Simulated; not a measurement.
# Mn2As2Zn, r2SCAN: a self-consistent calculation at fixed positions

Program: an electronic-structure code (development build), plane waves with its own PAW datasets. The cell is strained, with displaced atoms. It was generated, and needn't be a real material.

## Input

Lengths are in Å, energies in eV and positions fractional. Keys for the starting density, mixing and convergence are left out.

```yaml
crystal:
  lattice:
    - [3.936115, 0.0138, -0.040827]
    - [-1.956106, 3.505884, 0.114316]
    - [-0.065458, 0.173847, 6.432873]
  atoms:
    - { symbol: Mn, position: [0.295394, 0.618262, 0.37391] }
    - { symbol: Mn, position: [0.673464, 0.346053, 0.595399] }
    - { symbol: As, position: [0.315108, 0.636493, 0.743565] }
    - { symbol: As, position: [0.727998, 0.375684, 0.225829] }
    - { symbol: Zn, position: [0.9977, 0.005879, 0.999281] }
kpoints:
  mp_grid: { grid: [5, 5, 3], shift: [0.0, 0.0, 0.5] }
magnetization:
  spin_polarized: false
scf:
  occupations: { method: methfessel_paxton, width: 0.1878 }
  lower_state_search: "off"
hamiltonian:
  pseudopotentials: { kind: paw }
  xc: r2scan
basis:
  ecutwfc: 500
```

## Result

- Free energy: -20859.8550 eV per cell, -4171.9710 eV per atom (its zero depends on the PAW datasets)
- Energy extrapolated to zero smearing: -20859.8517 eV per cell
- Valence electrons: 72
- k-points at the start of the run: 38
- Spin: not polarised

Electrons near each atom are the smooth valence density's integral over a sphere (radii in Å: Mn 1.40, As 1.40, Zn 1.40). The spheres may overlap, only waves up to 11 Å⁻¹ are summed, and the values aren't ionic charges.

| Atom | Electrons |
|---|---|
| Mn 1 | 14.70 |
| Mn 2 | 14.58 |
| As 3 | 14.27 |
| As 4 | 14.42 |
| Zn 5 | 10.99 |

Long-wave Fourier components of the smooth valence density, as its integral over the cell times exp(-iG·r), in electrons:

| h k l | d, Å | Re | Im |
|---|---|---|---|
| 0 0 1 | 6.425 | -8.57 | -1.83 |
| 0 1 0 | 3.509 | -20.9 | -1.43 |
| 1 0 0 | 3.444 | -5.15 | 0.10 |
| 1 -1 0 | 3.421 | -12.5 | 1.70 |
| 0 0 2 | 3.212 | -7.89 | -3.15 |
| 0 1 1 | 3.152 | 13.4 | 3.19 |
| 1 -1 -1 | 3.077 | 20.4 | -2.35 |
| 1 0 1 | 3.046 | 21.3 | -1.86 |
| 1 0 -1 | 3.025 | 7.56 | 4.71 |
| 0 1 -1 | 3.012 | 22.8 | -2.23 |
| 1 -1 1 | 2.966 | 9.60 | 2.06 |
| 0 1 2 | 2.436 | 2.94 | -3.28 |
| 1 -1 -2 | 2.396 | 30.9 | -5.46 |
| 1 0 2 | 2.359 | 27.5 | 4.76 |

This state isn't known to be the ground state.
